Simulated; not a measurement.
# Tl2Pd6Rb4, PBEsol: a self-consistent calculation at fixed positions

Program: an electronic-structure code (development build), plane waves with its own PAW datasets. The cell is a known structure type with other elements put in, then strained and with its atoms displaced. It was generated, and needn't be a real material.

## Input

Lengths are in Å, energies in eV and positions fractional. Keys for the starting density, mixing and convergence are left out.

```yaml
crystal:
  lattice:
    - [5.428001, -0.018282, 0.001803]
    - [-0.021776, 6.63688, -0.001981]
    - [0.002881, -0.002657, 8.685196]
  atoms:
    - { symbol: Tl, position: [0.237721, 0.538114, 0.555138] }
    - { symbol: Tl, position: [0.726466, 0.4972, 0.43075] }
    - { symbol: Pd, position: [0.254367, 0.237049, 0.790993] }
    - { symbol: Pd, position: [0.251742, 0.759744, 0.772179] }
    - { symbol: Pd, position: [0.78103, 0.793165, 0.223868] }
    - { symbol: Pd, position: [0.759978, 0.214326, 0.240359] }
    - { symbol: Pd, position: [0.950423, 0.00484, 0.006771] }
    - { symbol: Pd, position: [0.522459, 0.976317, 0.998807] }
    - { symbol: Rb, position: [0.262911, 0.983244, 0.361695] }
    - { symbol: Rb, position: [0.734554, 0.977422, 0.641321] }
    - { symbol: Rb, position: [0.262499, 0.480002, 0.150004] }
    - { symbol: Rb, position: [0.735754, 0.530127, 0.866224] }
kpoints:
  mp_grid: { grid: [4, 3, 2], shift: [0.5, 0.5, 0.5] }
magnetization:
  spin_polarized: false
scf:
  occupations: { method: cold, width: 0.2885 }
  lower_state_search: "off"
hamiltonian:
  pseudopotentials: { kind: paw }
  xc: pbesol
basis:
  ecutwfc: 420
```

## Result

- Free energy: -76896.2785 eV per cell, -6408.0232 eV per atom (its zero depends on the PAW datasets)
- Energy extrapolated to zero smearing: -76896.3181 eV per cell
- Valence electrons: 170
- k-points at the start of the run: 12
- Spin: not polarised

Electrons near each atom are the smooth valence density's integral over a sphere (radii in Å: Tl 1.40, Pd 1.40, Rb 1.40). The spheres may overlap, only waves up to 11 Å⁻¹ are summed, and the values aren't ionic charges.

| Atom | Electrons |
|---|---|
| Tl 1 | 11.49 |
| Tl 2 | 11.45 |
| Pd 3 | 17.08 |
| Pd 4 | 17.29 |
| Pd 5 | 17.28 |
| Pd 6 | 17.28 |
| Pd 7 | 17.34 |
| Pd 8 | 17.29 |
| Rb 9 | 7.51 |
| Rb 10 | 7.50 |
| Rb 11 | 7.49 |
| Rb 12 | 7.50 |

Long-wave Fourier components of the smooth valence density, as its integral over the cell times exp(-iG·r), in electrons:

| h k l | d, Å | Re | Im |
|---|---|---|---|
| 0 0 1 | 8.685 | 22.5 | -2.46 |
| 0 1 0 | 6.637 | 21.0 | 6.51 |
| 1 0 0 | 5.428 | -0.28 | 6.56 |
| 0 1 -1 | 5.275 | 37.8 | 3.19 |
| 0 1 1 | 5.272 | 30.7 | -5.74 |
| 1 0 1 | 4.604 | 47.2 | 0.74 |
| 1 0 -1 | 4.602 | -46.3 | 9.30 |
| 0 0 2 | 4.343 | -17.4 | 5.21 |
| 1 -1 0 | 4.215 | 0.51 | 11.6 |
| 1 1 0 | 4.188 | 1.67 | 10.6 |
| 1 -1 1 | 3.794 | 7.06 | 6.50 |
| 1 -1 -1 | 3.791 | 5.65 | 9.64 |
| 1 1 1 | 3.772 | -1.88 | 0.77 |
| 1 1 -1 | 3.772 | -9.46 | 7.09 |

This state isn't known to be the ground state.
